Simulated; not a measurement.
# Hg2Sr3O6, a composed functional: a self-consistent calculation at fixed positions

Program: an electronic-structure code (development build), plane waves with its own PAW datasets. The cell is a crystal's, with a point defect. It was generated, and needn't be a real material.

## Input

Lengths are in Å, energies in eV and positions fractional. Keys for the starting density, mixing and convergence are left out.

```yaml
crystal:
  lattice:
    - [3.77285, -0.011819, 0.004508]
    - [-1.896661, 3.284889, -0.001694]
    - [0.022334, 0.003203, 18.696953]
  atoms:
    - { symbol: Hg, position: [0.974177, 0.389338, 0.325586] }
    - { symbol: Hg, position: [0.659601, 0.656494, 0.000224] }
    - { symbol: Sr, position: [0.397744, 0.022012, 0.159093] }
    - { symbol: Sr, position: [0.980287, 0.32701, 0.831108] }
    - { symbol: Sr, position: [0.654611, 0.642539, 0.505257] }
    - { symbol: O, position: [0.585585, 0.580394, 0.108519] }
    - { symbol: O, position: [0.423829, 0.045062, 0.787187] }
    - { symbol: O, position: [0.946509, 0.375953, 0.432181] }
    - { symbol: O, position: [0.593908, 0.663602, 0.896181] }
    - { symbol: O, position: [0.994533, 0.349713, 0.234826] }
    - { symbol: O, position: [0.379185, 0.029579, 0.56966] }
kpoints:
  mp_grid: { grid: [6, 6, 1], shift: [0.0, 0.0, 0.0] }
magnetization:
  spin_polarized: false
scf:
  occupations: { method: fermi_dirac }
  lower_state_search: "off"
hamiltonian:
  pseudopotentials: { kind: paw }
  xc:
    exchange: { pbe: { weight: 1.0, kappa: 0.885, mu: 0.2537 } }
    correlation: { pbe: { weight: 1.0, beta: 0.0559 } }
total_charge: 1
basis:
  ecutwfc: 420
```

## Result

- Free energy: -41896.3590 eV per cell, -3808.7599 eV per atom (its zero depends on the PAW datasets)
- Energy extrapolated to zero smearing: -41896.0937 eV per cell
- Valence electrons: 105
- k-points at the start of the run: 20
- Spin: not polarised

Electrons near each atom are the smooth valence density's integral over a sphere (radii in Å: Hg 1.40, Sr 1.40, O 0.95). The spheres may overlap, only waves up to 11 Å⁻¹ are summed, and the values aren't ionic charges.

| Atom | Electrons |
|---|---|
| Hg 1 | 19.31 |
| Hg 2 | 18.72 |
| Sr 3 | 8.29 |
| Sr 4 | 8.34 |
| Sr 5 | 8.12 |
| O 6 | 5.68 |
| O 7 | 5.48 |
| O 8 | 5.58 |
| O 9 | 5.58 |
| O 10 | 5.85 |
| O 11 | 5.35 |

Long-wave Fourier components of the smooth valence density, as its integral over the cell times exp(-iG·r), in electrons:

| h k l | d, Å | Re | Im |
|---|---|---|---|
| 0 0 1 | 18.697 | 11.4 | -17.1 |
| 0 0 2 | 9.348 | 7.68 | 15.4 |
| 0 0 3 | 6.232 | -1.94 | 3.14 |
| 0 0 4 | 4.674 | 6.79 | -18.6 |
| 0 0 5 | 3.739 | 6.11 | 9.87 |
| 1 -1 0 | 3.279 | -3.96 | 7.27 |
| 0 1 0 | 3.279 | -21.7 | -1.67 |
| 1 0 0 | 3.261 | -2.49 | 16.5 |
| 1 -1 1 | 3.231 | 29.4 | 10.3 |
| 0 1 1 | 3.230 | -12.1 | 30.5 |
| 0 1 -1 | 3.229 | 5.30 | 2.21 |
| 1 -1 -1 | 3.229 | 15.0 | -10.7 |
| 1 0 1 | 3.214 | -14.7 | -6.09 |
| 1 0 -1 | 3.212 | -20.4 | 25.0 |

This state isn't known to be the ground state.
